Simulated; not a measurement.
# As2O6Ca6B2, a composed functional: a self-consistent calculation at fixed positions

Program: an electronic-structure code (development build), plane waves with its own PAW datasets. The cell is a known structure type with other elements put in, at an estimated volume, with no exact symmetry. It was generated, and needn't be a real material.

## Input

Lengths are in Å, energies in eV and positions fractional. Keys for the starting density, mixing and convergence are left out.

```yaml
crystal:
  lattice:
    - [5.04960925, -0.01533192, 0.01121935]
    - [-2.53808225, 4.39456797, 0.00417536]
    - [0.0276138, 0.02781016, 12.41409686]
  atoms:
    - { symbol: As, position: [0.001943, 0.992476, 0.000337] }
    - { symbol: As, position: [0.001876, 0.983621, 0.506324] }
    - { symbol: O, position: [0.531068, 0.042226, 0.24775] }
    - { symbol: O, position: [0.483973, 0.525074, 0.749005] }
    - { symbol: O, position: [0.947931, 0.471783, 0.250733] }
    - { symbol: O, position: [0.483146, 0.955307, 0.749827] }
    - { symbol: O, position: [0.53103, 0.478983, 0.248704] }
    - { symbol: O, position: [0.061739, 0.522364, 0.749861] }
    - { symbol: Ca, position: [0.338719, 0.682497, 0.098818] }
    - { symbol: Ca, position: [0.662878, 0.338614, 0.599578] }
    - { symbol: Ca, position: [0.340375, 0.683378, 0.398467] }
    - { symbol: Ca, position: [0.667127, 0.326403, 0.899736] }
    - { symbol: B, position: [0.339142, 0.66968, 0.750344] }
    - { symbol: B, position: [0.654903, 0.324248, 0.245396] }
    - { symbol: Ca, position: [0.020274, 0.997167, 0.251494] }
    - { symbol: Ca, position: [0.991497, 0.991538, 0.746157] }
kpoints:
  mp_grid: { grid: [4, 4, 2], shift: [0.5, 0.0, 0.0] }
magnetization:
  spin_polarized: false
scf:
  occupations: { method: cold, width: 0.1749 }
  lower_state_search: "off"
hamiltonian:
  pseudopotentials: { kind: paw }
  xc:
    exchange: { pbe: { weight: 1.0, kappa: 0.532, mu: 0.2034 } }
    correlation: lyp
basis:
  ecutwfc: 420
```

## Result

- Free energy: -24271.5432 eV per cell, -1516.9714 eV per atom (its zero depends on the PAW datasets)
- Energy extrapolated to zero smearing: -24271.5432 eV per cell
- Valence electrons: 132
- k-points at the start of the run: 16
- Spin: not polarised

Electrons near each atom are the smooth valence density's integral over a sphere (radii in Å: As 1.40, O 0.95, Ca 1.40, B 1.15). The spheres may overlap, only waves up to 11 Å⁻¹ are summed, and the values aren't ionic charges.

| Atom | Electrons |
|---|---|
| As 1 | 14.10 |
| As 2 | 14.11 |
| O 3 | 6.02 |
| O 4 | 5.99 |
| O 5 | 5.97 |
| O 6 | 6.00 |
| O 7 | 6.03 |
| O 8 | 6.04 |
| Ca 9 | 8.42 |
| Ca 10 | 8.42 |
| Ca 11 | 8.41 |
| Ca 12 | 8.41 |
| B 13 | 7.36 |
| B 14 | 7.29 |
| Ca 15 | 8.51 |
| Ca 16 | 8.51 |

Long-wave Fourier components of the smooth valence density, as its integral over the cell times exp(-iG·r), in electrons:

| h k l | d, Å | Re | Im |
|---|---|---|---|
| 0 0 1 | 12.414 | -0.08 | 0.54 |
| 0 0 2 | 6.207 | -18.3 | -1.72 |
| 1 -1 0 | 4.388 | 11.4 | -3.02 |
| 0 1 0 | 4.387 | 13.6 | 3.03 |
| 1 0 0 | 4.365 | 11.1 | 0.01 |
| 0 1 1 | 4.142 | 5.43 | -1.23 |
| 1 -1 1 | 4.139 | 2.76 | 2.27 |
| 0 0 3 | 4.138 | 0.73 | 1.37 |
| 1 -1 -1 | 4.135 | -4.32 | -0.32 |
| 0 1 -1 | 4.130 | -4.99 | -0.58 |
| 1 0 1 | 4.126 | -5.74 | 0.49 |
| 1 0 -1 | 4.110 | 5.30 | -0.46 |
| 0 1 2 | 3.590 | 18.1 | 0.66 |
| 1 -1 2 | 3.586 | 16.8 | -3.59 |

This state isn't known to be the ground state.
